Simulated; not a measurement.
# Fe4P2O10, PBE +U: a self-consistent calculation at fixed positions

Program: an electronic-structure code (development build), plane waves with its own PAW datasets. The cell matches entry 1545076 of the Crystallography Open Database, at 0.961 times its volume per atom.

## Input

Lengths are in Å, energies in eV and positions fractional. Keys for the starting density, mixing and convergence are left out.

```yaml
crystal:
  lattice:
    - [-2.63537697, 2.63537697, 6.15939258]
    - [2.63537697, -2.63537697, 6.15939258]
    - [2.63537697, 2.63537697, -6.15939258]
  atoms:
    - { symbol: Fe, position: [0.5, 0.5, 0.0], spin: 4.0 }
    - { symbol: Fe, position: [0.5, 0.0, 0.0], spin: -4.0 }
    - { symbol: Fe, position: [0.0, 0.5, 0.5], spin: 4.0 }
    - { symbol: Fe, position: [0.5, 0.5, 0.5], spin: -4.0 }
    - { symbol: P, position: [0.875, 0.125, 0.75] }
    - { symbol: P, position: [0.125, 0.875, 0.25] }
    - { symbol: O, position: [0.2963, 0.8077, 0.4886] }
    - { symbol: O, position: [0.8077, 0.8191, 0.5114] }
    - { symbol: O, position: [0.8191, 0.8077, 0.0114] }
    - { symbol: O, position: [0.8077, 0.2963, 0.9886] }
    - { symbol: O, position: [0.7037, 0.1923, 0.5114] }
    - { symbol: O, position: [0.1923, 0.7037, 0.0114] }
    - { symbol: O, position: [0.1809, 0.1923, 0.9886] }
    - { symbol: O, position: [0.1923, 0.1809, 0.4886] }
    - { symbol: O, position: [0.625, 0.375, 0.25] }
    - { symbol: O, position: [0.375, 0.625, 0.75] }
kpoints:
  mp_grid: { grid: [4, 4, 5], shift: [0.5, 0.5, 0.0] }
magnetization:
  spin_polarized: true
scf:
  occupations: { method: fermi_dirac }
hamiltonian:
  pseudopotentials: { kind: paw }
  xc: pbe
  hubbard: { projectors: atomic, sites: [{ species: Fe, l: d, u_eff: 3.94 }] }
basis:
  ecutwfc: 420
```

## Result

- Free energy: -25101.7973 eV per cell, -1568.8623 eV per atom (its zero depends on the PAW datasets)
- Energy extrapolated to zero smearing: -25101.7713 eV per cell
- Valence electrons: 134
- k-points at the start of the run: 40
- Spin: collinear
- Total spin moment of the cell: about 0.0 μB

Electrons near each atom are the smooth valence density's integral over a sphere (radii in Å: Fe 1.40, P 1.39, O 0.95). The spheres may overlap, only waves up to 11 Å⁻¹ are summed, and the values aren't ionic charges. The spin moments are the program's own, from other spheres that don't overlap.

| Atom | Electrons | Spin moment, μB |
|---|---|---|
| Fe 1 | 15.78 | 3.67 |
| Fe 2 | 15.78 | -3.68 |
| Fe 3 | 15.78 | 3.68 |
| Fe 4 | 15.78 | -3.67 |
| P 5 | 10.46 | 0.00 |
| P 6 | 10.46 | 0.00 |
| O 7 | 6.00 | -0.07 |
| O 8 | 6.00 | 0.07 |
| O 9 | 6.00 | -0.07 |
| O 10 | 6.00 | 0.07 |
| O 11 | 6.00 | -0.07 |
| O 12 | 6.00 | 0.07 |
| O 13 | 6.00 | -0.07 |
| O 14 | 6.00 | 0.07 |
| O 15 | 5.74 | 0.00 |
| O 16 | 5.74 | 0.00 |

Long-wave Fourier components of the smooth valence density, as its integral over the cell times exp(-iG·r), in electrons:

| h k l | d, Å | Re | Im |
|---|---|---|---|
| 0 1 0 | 4.846 | -21.4 | 0.00 |
| 0 1 -1 | 4.846 | 21.4 | 0.00 |
| 1 0 0 | 4.846 | -21.4 | 0.00 |
| 1 0 -1 | 4.846 | -21.4 | 0.00 |
| 1 2 -1 | 3.239 | -35.2 | 0.00 |
| 1 2 -2 | 3.239 | -35.2 | 0.00 |
| 2 1 -1 | 3.239 | 35.2 | 0.00 |
| 2 1 -2 | 3.239 | -35.2 | 0.00 |
| 0 2 -1 | 3.189 | -14.6 | 0.00 |
| 1 1 0 | 3.189 | 14.6 | 0.00 |
| 2 0 -1 | 3.189 | 14.6 | 0.00 |
| 1 1 -2 | 3.189 | -14.6 | 0.00 |
| 2 2 -2 | 3.080 | 37.4 | 0.00 |
| 1 -1 1 | 2.635 | -10.7 | 0.00 |

This state isn't known to be the ground state.
